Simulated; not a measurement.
# Nb4La4Se2, r2SCAN: a self-consistent calculation at fixed positions

Program: an electronic-structure code (development build), plane waves with its own PAW datasets. The cell is a known structure type with other elements put in, at an estimated volume. It was generated, and needn't be a real material.

## Input

Lengths are in Å, energies in eV and positions fractional. Keys for the starting density, mixing and convergence are left out.

```yaml
crystal:
  lattice:
    - [8.318531, 0.0, 0.0]
    - [0.0, 8.318531, 0.0]
    - [0.0, 0.0, 4.162048]
  atoms:
    - { symbol: Nb, position: [0.3805, 0.8805, 0.0] }
    - { symbol: Nb, position: [0.1195, 0.3805, 0.0] }
    - { symbol: Nb, position: [0.6195, 0.1195, 0.0] }
    - { symbol: Nb, position: [0.8805, 0.6195, 0.0] }
    - { symbol: La, position: [0.17368, 0.67368, 0.5] }
    - { symbol: La, position: [0.32632, 0.17368, 0.5] }
    - { symbol: La, position: [0.82632, 0.32632, 0.5] }
    - { symbol: La, position: [0.67368, 0.82632, 0.5] }
    - { symbol: Se, position: [0.0, 0.0, 0.0] }
    - { symbol: Se, position: [0.5, 0.5, 0.0] }
kpoints:
  mp_grid: { grid: [2, 2, 4], shift: [0.5, 0.5, 0.0] }
magnetization:
  spin_polarized: false
scf:
  occupations: { method: methfessel_paxton, width: 0.0419 }
  lower_state_search: "off"
hamiltonian:
  pseudopotentials: { kind: paw }
  xc: r2scan
basis:
  ecutwfc: 500
```

## Result

- Free energy: -54267.1089 eV per cell, -5426.7109 eV per atom (its zero depends on the PAW datasets)
- Energy extrapolated to zero smearing: -54267.1110 eV per cell
- Valence electrons: 128
- k-points at the start of the run: 3
- Spin: not polarised

Electrons near each atom are the smooth valence density's integral over a sphere (radii in Å: Nb 1.40, La 1.40, Se 1.40). The spheres may overlap, only waves up to 11 Å⁻¹ are summed, and the values aren't ionic charges.

| Atom | Electrons |
|---|---|
| Nb 1 | 11.24 |
| Nb 2 | 11.24 |
| Nb 3 | 11.24 |
| Nb 4 | 11.24 |
| La 5 | 8.28 |
| La 6 | 8.28 |
| La 7 | 8.28 |
| La 8 | 8.28 |
| Se 9 | 14.86 |
| Se 10 | 14.86 |

Long-wave Fourier components of the smooth valence density, as its integral over the cell times exp(-iG·r), in electrons:

| h k l | d, Å | Re | Im |
|---|---|---|---|
| 1 1 0 | 5.882 | -1.66 | 0.00 |
| 1 -1 0 | 5.882 | -1.66 | 0.00 |
| 0 0 1 | 4.162 | 36.9 | 0.00 |
| 0 2 0 | 4.159 | 14.6 | 0.00 |
| 2 0 0 | 4.159 | 14.6 | 0.00 |
| 1 2 0 | 3.720 | 6.78 | 0.00 |
| 1 -2 0 | 3.720 | -6.78 | 0.00 |
| 2 1 0 | 3.720 | -6.78 | 0.00 |
| 2 -1 0 | 3.720 | 6.78 | 0.00 |
| 1 1 1 | 3.397 | 11.1 | 0.00 |
| 1 1 -1 | 3.397 | 11.1 | 0.00 |
| 1 -1 1 | 3.397 | 11.1 | 0.00 |
| 1 -1 -1 | 3.397 | 11.1 | 0.00 |
| 0 2 1 | 2.942 | 32.4 | 0.00 |

This state isn't known to be the ground state.
